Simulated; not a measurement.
# BrCs2Cl6, ωPBEh: a self-consistent calculation at fixed positions

Program: an electronic-structure code (development build), plane waves with its own PAW datasets. The cell is a known structure type with other elements put in, at an estimated volume. It was generated, and needn't be a real material.

## Input

Lengths are in Å, energies in eV and positions fractional. Keys for the starting density, mixing and convergence are left out.

```yaml
crystal:
  lattice:
    - [0.0, 5.273449, 5.273449]
    - [5.273449, 0.0, 5.273449]
    - [5.273449, 5.273449, 0.0]
  atoms:
    - { symbol: Br, position: [0.0, 0.0, 0.0] }
    - { symbol: Cs, position: [0.25, 0.25, 0.25] }
    - { symbol: Cs, position: [0.75, 0.75, 0.75] }
    - { symbol: Cl, position: [0.765, 0.235, 0.235] }
    - { symbol: Cl, position: [0.235, 0.765, 0.235] }
    - { symbol: Cl, position: [0.235, 0.765, 0.765] }
    - { symbol: Cl, position: [0.765, 0.235, 0.765] }
    - { symbol: Cl, position: [0.235, 0.235, 0.765] }
    - { symbol: Cl, position: [0.765, 0.765, 0.235] }
kpoints:
  mp_grid: { grid: [2, 2, 2], shift: [0, 0, 0] }
magnetization:
  spin_polarized: false
scf:
  occupations: { method: fermi_dirac }
hamiltonian:
  pseudopotentials: { kind: paw }
  xc: wpbeh
basis:
  ecutwfc: 420
```

## Result

The hybrid ran on the mesh above. Its free energy and density were then corrected to a 3×3×3 mesh, by adding the change that a PBE run showed between the two meshes.

- Free energy: -20618.9269 eV per cell, -2290.9919 eV per atom (its zero depends on the PAW datasets)
- Valence electrons: 67
- k-points at the start of the run: 3
- Spin: not polarised

Electrons near each atom are the smooth valence density's integral over a sphere (radii in Å: Br 1.40, Cs 1.40, Cl 1.28). The spheres may overlap, only waves up to 11 Å⁻¹ are summed, and the values aren't ionic charges.

| Atom | Electrons |
|---|---|
| Br 1 | 5.87 |
| Cs 2 | 6.67 |
| Cs 3 | 6.67 |
| Cl 4 | 6.13 |
| Cl 5 | 6.13 |
| Cl 6 | 6.13 |
| Cl 7 | 6.13 |
| Cl 8 | 6.13 |
| Cl 9 | 6.13 |

Long-wave Fourier components of the smooth valence density, as its integral over the cell times exp(-iG·r), in electrons:

| h k l | d, Å | Re | Im |
|---|---|---|---|
| 0 0 1 | 6.089 | 8.68 | 0.00 |
| 0 1 0 | 6.089 | 8.68 | 0.00 |
| 1 0 0 | 6.089 | 8.68 | 0.00 |
| 1 1 1 | 6.089 | 8.68 | 0.00 |
| 0 1 1 | 5.273 | 4.31 | 0.00 |
| 1 0 1 | 5.273 | 4.31 | 0.00 |
| 1 1 0 | 5.273 | 4.31 | 0.00 |
| 1 2 1 | 3.729 | 3.33 | 0.00 |
| 2 1 1 | 3.729 | 3.33 | 0.00 |
| 0 1 -1 | 3.729 | 3.33 | 0.00 |
| 1 0 -1 | 3.729 | 3.33 | 0.00 |
| 1 1 2 | 3.729 | 3.33 | 0.00 |
| 1 -1 0 | 3.729 | 3.33 | 0.00 |
| 0 1 2 | 3.180 | 2.11 | 0.00 |

This state isn't known to be the ground state.
